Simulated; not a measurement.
# HoBi, PBEsol: a self-consistent calculation at fixed positions

Program: an electronic-structure code (development build), plane waves with its own PAW datasets. The cell is a known structure type with other elements put in, at an estimated volume. It was generated, and needn't be a real material.

## Input

Lengths are in Å, energies in eV and positions fractional. Keys for the starting density, mixing and convergence are left out.

```yaml
crystal:
  lattice:
    - [3.85183, 0.0, 0.0]
    - [0.0, 3.85183, 0.0]
    - [0.0, 0.0, 3.85183]
  atoms:
    - { symbol: Ho, position: [0.5, 0.5, 0.5] }
    - { symbol: Bi, position: [0.0, 0.0, 0.0] }
kpoints:
  mp_grid: { grid: [5, 5, 5], shift: [0.5, 0.5, 0.5] }
magnetization:
  spin_polarized: false
scf:
  occupations: { method: fermi_dirac }
  lower_state_search: "off"
hamiltonian:
  pseudopotentials: { kind: paw }
  xc: pbesol
basis:
  ecutwfc: 420
```

## Result

- Free energy: -23449.3758 eV per cell, -11724.6879 eV per atom (its zero depends on the PAW datasets)
- Energy extrapolated to zero smearing: -23449.0338 eV per cell
- Valence electrons: 36
- k-points at the start of the run: 10
- Spin: not polarised

Electrons near each atom are the smooth valence density's integral over a sphere (radii in Å: Ho 1.40, Bi 1.40). The spheres may overlap, only waves up to 11 Å⁻¹ are summed, and the values aren't ionic charges.

| Atom | Electrons |
|---|---|
| Ho 1 | 18.94 |
| Bi 2 | 12.95 |

Long-wave Fourier components of the smooth valence density, as its integral over the cell times exp(-iG·r), in electrons:

| h k l | d, Å | Re | Im |
|---|---|---|---|
| 0 0 1 | 3.852 | -5.70 | 0.00 |
| 0 1 0 | 3.852 | -5.70 | 0.00 |
| 1 0 0 | 3.852 | -5.70 | 0.00 |
| 0 1 1 | 2.724 | 19.7 | 0.00 |
| 0 1 -1 | 2.724 | 19.7 | 0.00 |
| 1 0 1 | 2.724 | 19.7 | 0.00 |
| 1 0 -1 | 2.724 | 19.7 | 0.00 |
| 1 1 0 | 2.724 | 19.7 | 0.00 |
| 1 -1 0 | 2.724 | 19.7 | 0.00 |
| 1 1 1 | 2.224 | -5.49 | 0.00 |
| 1 1 -1 | 2.224 | -5.49 | 0.00 |
| 1 -1 1 | 2.224 | -5.49 | 0.00 |
| 1 -1 -1 | 2.224 | -5.49 | 0.00 |
| 0 0 2 | 1.926 | 13.0 | 0.00 |

This state isn't known to be the ground state.
